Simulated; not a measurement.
# Sc2Rh2Sn8, r2SCAN: a self-consistent calculation at fixed positions

Program: an electronic-structure code (development build), plane waves with its own PAW datasets. The cell is a known structure type with other elements put in, then strained and with its atoms displaced. It was generated, and needn't be a real material.

## Input

Lengths are in Å, energies in eV and positions fractional. Keys for the starting density, mixing and convergence are left out.

```yaml
crystal:
  lattice:
    - [-0.098566, 6.870416, 0.116518]
    - [6.677755, -0.098566, 0.050521]
    - [3.246017, 3.28542, -5.984525]
  atoms:
    - { symbol: Sc, position: [0.987854, 0.99792, 0.012787] }
    - { symbol: Sc, position: [0.517717, 0.496263, 0.974046] }
    - { symbol: Rh, position: [0.243276, 0.256682, 0.494337] }
    - { symbol: Rh, position: [0.759793, 0.770737, 0.502836] }
    - { symbol: Sn, position: [0.727197, 0.507459, 0.266383] }
    - { symbol: Sn, position: [0.527358, 0.023206, 0.275533] }
    - { symbol: Sn, position: [0.021718, 0.197741, 0.290015] }
    - { symbol: Sn, position: [0.215194, 0.702245, 0.270067] }
    - { symbol: Sn, position: [0.761824, 0.268916, 0.752699] }
    - { symbol: Sn, position: [0.977068, 0.78797, 0.727652] }
    - { symbol: Sn, position: [0.446332, 0.974307, 0.735972] }
    - { symbol: Sn, position: [0.291613, 0.461491, 0.736631] }
kpoints:
  mp_grid: { grid: [3, 3, 3], shift: [0.5, 0.5, 0.0] }
magnetization:
  spin_polarized: false
scf:
  occupations: { method: fermi_dirac }
  lower_state_search: "off"
hamiltonian:
  pseudopotentials: { kind: paw }
  xc: r2scan
basis:
  ecutwfc: 500
```

## Result

- Free energy: -65424.3158 eV per cell, -5452.0263 eV per atom (its zero depends on the PAW datasets)
- Energy extrapolated to zero smearing: -65424.2070 eV per cell
- Valence electrons: 168
- k-points at the start of the run: 14
- Spin: not polarised

Electrons near each atom are the smooth valence density's integral over a sphere (radii in Å: Sc 1.40, Rh 1.40, Sn 1.40). The spheres may overlap, only waves up to 11 Å⁻¹ are summed, and the values aren't ionic charges.

| Atom | Electrons |
|---|---|
| Sc 1 | 9.52 |
| Sc 2 | 9.54 |
| Rh 3 | 16.21 |
| Rh 4 | 16.22 |
| Sn 5 | 12.20 |
| Sn 6 | 12.24 |
| Sn 7 | 12.30 |
| Sn 8 | 12.19 |
| Sn 9 | 12.24 |
| Sn 10 | 12.26 |
| Sn 11 | 12.24 |
| Sn 12 | 12.24 |

Long-wave Fourier components of the smooth valence density, as its integral over the cell times exp(-iG·r), in electrons:

| h k l | d, Å | Re | Im |
|---|---|---|---|
| 0 0 1 | 6.065 | -22.9 | 0.99 |
| 1 0 0 | 6.063 | 0.91 | 0.46 |
| 1 0 1 | 5.890 | -1.50 | -1.33 |
| 0 1 0 | 5.887 | 3.11 | -2.46 |
| 0 1 1 | 5.810 | -3.10 | -0.82 |
| 1 -1 0 | 4.858 | 17.8 | -1.23 |
| 1 1 1 | 4.717 | 18.4 | -0.98 |
| 1 -1 -1 | 3.815 | -12.0 | -5.72 |
| 1 1 0 | 3.787 | -6.13 | 3.96 |
| 1 -1 1 | 3.768 | -6.49 | -0.59 |
| 1 1 2 | 3.663 | -6.42 | 2.85 |
| 1 0 -1 | 3.537 | -3.60 | 6.22 |
| 0 1 -1 | 3.482 | -2.05 | 0.40 |
| 0 1 2 | 3.435 | 6.91 | -1.42 |

This state isn't known to be the ground state.
